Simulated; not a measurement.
# F4Mg2, PBE: a self-consistent calculation at fixed positions

Program: an electronic-structure code (development build), plane waves with its own PAW datasets. The cell is strained, with displaced atoms. It was generated, and needn't be a real material.

## Input

Lengths are in Å, energies in eV and positions fractional. Keys for the starting density, mixing and convergence are left out.

```yaml
crystal:
  lattice:
    - [4.571979, 0.030804, -0.016051]
    - [0.030804, 4.556933, -0.010474]
    - [-0.010607, -0.006922, 2.906779]
  atoms:
    - { symbol: F, position: [0.329523, 0.295836, 0.994648] }
    - { symbol: F, position: [0.230776, 0.77952, 0.477751] }
    - { symbol: F, position: [0.709263, 0.692949, 0.995832] }
    - { symbol: F, position: [0.786919, 0.192015, 0.484487] }
    - { symbol: Mg, position: [0.02329, 0.974469, 0.025178] }
    - { symbol: Mg, position: [0.46501, 0.49265, 0.542167] }
kpoints:
  mp_grid: { grid: [4, 4, 6], shift: [0.5, 0.5, 0.5] }
magnetization:
  spin_polarized: false
scf:
  occupations: { method: fermi_dirac }
  lower_state_search: "off"
hamiltonian:
  pseudopotentials: { kind: paw }
  xc: pbe
basis:
  ecutwfc: 420
```

## Result

- Free energy: -7089.6561 eV per cell, -1181.6094 eV per atom (its zero depends on the PAW datasets)
- Energy extrapolated to zero smearing: -7089.6561 eV per cell
- Valence electrons: 48
- k-points at the start of the run: 48
- Spin: not polarised

Electrons near each atom are the smooth valence density's integral over a sphere (radii in Å: F 0.96, Mg 1.40). The spheres may overlap, only waves up to 11 Å⁻¹ are summed, and the values aren't ionic charges.

| Atom | Electrons |
|---|---|
| F 1 | 6.85 |
| F 2 | 6.87 |
| F 3 | 6.79 |
| F 4 | 6.77 |
| Mg 5 | 10.02 |
| Mg 6 | 11.34 |

Long-wave Fourier components of the smooth valence density, as its integral over the cell times exp(-iG·r), in electrons:

| h k l | d, Å | Re | Im |
|---|---|---|---|
| 1 0 0 | 4.572 | -2.37 | -2.42 |
| 0 1 0 | 4.557 | -0.73 | 1.08 |
| 1 1 0 | 3.249 | 17.0 | 3.19 |
| 1 -1 0 | 3.206 | 15.2 | -1.20 |
| 0 0 1 | 2.907 | 0.23 | -0.23 |
| 1 0 -1 | 2.461 | 7.15 | 3.96 |
| 0 1 -1 | 2.456 | 6.33 | 4.07 |
| 0 1 1 | 2.445 | 7.36 | -2.16 |
| 1 0 1 | 2.445 | 7.19 | -2.03 |
| 2 0 0 | 2.286 | -3.39 | 3.47 |
| 0 2 0 | 2.278 | -2.81 | 0.69 |
| 1 1 -1 | 2.175 | -14.6 | -0.48 |
| 1 1 1 | 2.157 | -15.4 | -1.82 |
| 1 -1 -1 | 2.155 | 16.7 | -7.17 |

This state isn't known to be the ground state.
